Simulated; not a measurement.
# MnSe2, a composed functional: a self-consistent calculation at fixed positions

Program: an electronic-structure code (development build), plane waves with its own PAW datasets. The cell is a known structure type with other elements put in, at an estimated volume. It was generated, and needn't be a real material.

## Input

Lengths are in Å, energies in eV and positions fractional. Keys for the starting density, mixing and convergence are left out.

```yaml
crystal:
  lattice:
    - [1.798094, 3.114388, 0.0]
    - [-1.798094, 3.114388, 0.0]
    - [0.0, 0.0, 5.795509]
  atoms:
    - { symbol: Mn, position: [0.0, 0.0, 0.0], spin: 4.5 }
    - { symbol: Se, position: [0.33333, 0.33334, 0.2492] }
    - { symbol: Se, position: [0.66667, 0.66666, 0.7508] }
kpoints:
  mp_grid: { grid: [4, 4, 2], shift: [0, 0, 0] }
magnetization:
  spin_polarized: true
scf:
  occupations: { method: fermi_dirac }
hamiltonian:
  pseudopotentials: { kind: paw }
  xc:
    exchange: pbe
    correlation: pbe
    exx: { coeff: 0.482, omega: 0.176 }
basis:
  ecutwfc: 420
```

## Result

The hybrid ran on the mesh above. Its free energy and density were then corrected to a 6×6×3 mesh, by adding the change that a PBE run showed between the two meshes.

- Free energy: -14843.4516 eV per cell, -4947.8172 eV per atom (its zero depends on the PAW datasets)
- Valence electrons: 47
- k-points at the start of the run: 8
- Spin: collinear
- Total spin moment of the cell: about 2.9 μB

Electrons near each atom are the smooth valence density's integral over a sphere (radii in Å: Mn 1.40, Se 1.40). The spheres may overlap, only waves up to 11 Å⁻¹ are summed, and the values aren't ionic charges. The spin moments are the program's own, from other spheres that don't overlap.

| Atom | Electrons | Spin moment, μB |
|---|---|---|
| Mn 1 | 14.30 | 4.15 |
| Se 2 | 14.96 | -0.49 |
| Se 3 | 14.96 | -0.49 |

Long-wave Fourier components of the smooth valence density, as the integral over the cell of the density times exp(-iG·r), in electrons:

| h k l | d, Å | Re | Im |
|---|---|---|---|
| 0 0 1 | 5.795 | 13.4 | 0.00 |
| 0 1 0 | 3.114 | -0.60 | 0.00 |
| 1 1 0 | 3.114 | -0.60 | 0.00 |
| 1 0 0 | 3.114 | -0.60 | 0.00 |
| 0 0 2 | 2.898 | -11.2 | 0.00 |
| 1 1 1 | 2.743 | 27.3 | 0.00 |
| 1 1 -1 | 2.743 | -8.05 | 0.00 |
| 0 1 1 | 2.743 | -8.05 | 0.00 |
| 0 1 -1 | 2.743 | 27.3 | 0.00 |
| 1 0 1 | 2.743 | -8.05 | 0.00 |
| 1 0 -1 | 2.743 | 27.3 | 0.00 |
| 0 1 2 | 2.122 | 16.0 | 0.00 |
| 0 1 -2 | 2.122 | 16.3 | 0.00 |
| 1 1 2 | 2.122 | 16.3 | 0.00 |

This state isn't known to be the ground state. The atoms' spin moments are those before the correction to the finer mesh.
